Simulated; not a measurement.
# Sn4, r2SCAN: a self-consistent calculation at fixed positions

Program: an electronic-structure code (development build), plane waves with its own PAW datasets. The cell is disordered. It was generated, and needn't be a real material.

## Input

Lengths are in Å, energies in eV and positions fractional. Keys for the starting density, mixing and convergence are left out.

```yaml
crystal:
  lattice:
    - [4.301197, -0.058632, -0.033381]
    - [0.818176, 4.182696, 0.476728]
    - [0.455367, -0.036578, 3.973421]
  atoms:
    - { symbol: Sn, position: [0.574088, 0.238855, 0.069897] }
    - { symbol: Sn, position: [0.986937, 0.116401, 0.538897] }
    - { symbol: Sn, position: [0.98829, 0.675008, 0.06875] }
    - { symbol: Sn, position: [0.491725, 0.657463, 0.524304] }
kpoints:
  mp_grid: { grid: [4, 4, 5], shift: [0.0, 0.0, 0.5] }
magnetization:
  spin_polarized: false
scf:
  occupations: { method: fermi_dirac }
  lower_state_search: "off"
hamiltonian:
  pseudopotentials: { kind: paw }
  xc: r2scan
basis:
  ecutwfc: 500
```

## Result

- Free energy: -24146.8663 eV per cell, -6036.7166 eV per atom (its zero depends on the PAW datasets)
- Energy extrapolated to zero smearing: -24146.8415 eV per cell
- Valence electrons: 56
- k-points at the start of the run: 42
- Spin: not polarised

Electrons near each atom are the smooth valence density's integral over a sphere (radii in Å: Sn 1.40). The spheres may overlap, only waves up to 11 Å⁻¹ are summed, and the values aren't ionic charges.

| Atom | Electrons |
|---|---|
| Sn 1 | 12.82 |
| Sn 2 | 12.79 |
| Sn 3 | 12.77 |
| Sn 4 | 12.78 |

Long-wave Fourier components of the smooth valence density, as its integral over the cell times exp(-iG·r), in electrons:

| h k l | d, Å | Re | Im |
|---|---|---|---|
| 1 0 0 | 4.218 | 1.05 | 5.70 |
| 0 1 0 | 4.197 | -1.95 | 0.62 |
| 0 0 1 | 3.954 | -1.46 | -4.48 |
| 1 1 0 | 3.257 | 10.9 | 3.21 |
| 0 1 1 | 3.045 | -4.51 | -0.12 |
| 1 0 1 | 3.018 | 2.68 | 4.08 |
| 1 0 -1 | 2.768 | -0.70 | 2.98 |
| 1 -1 0 | 2.756 | 2.23 | -1.46 |
| 0 1 -1 | 2.736 | -3.84 | -3.96 |
| 1 1 1 | 2.722 | -3.44 | 24.9 |
| 1 1 -1 | 2.348 | -15.9 | 17.0 |
| 1 -1 -1 | 2.275 | -5.65 | -23.3 |
| 1 -1 1 | 2.247 | -18.3 | -15.4 |
| 2 0 0 | 2.109 | 19.9 | -2.16 |

This state isn't known to be the ground state.
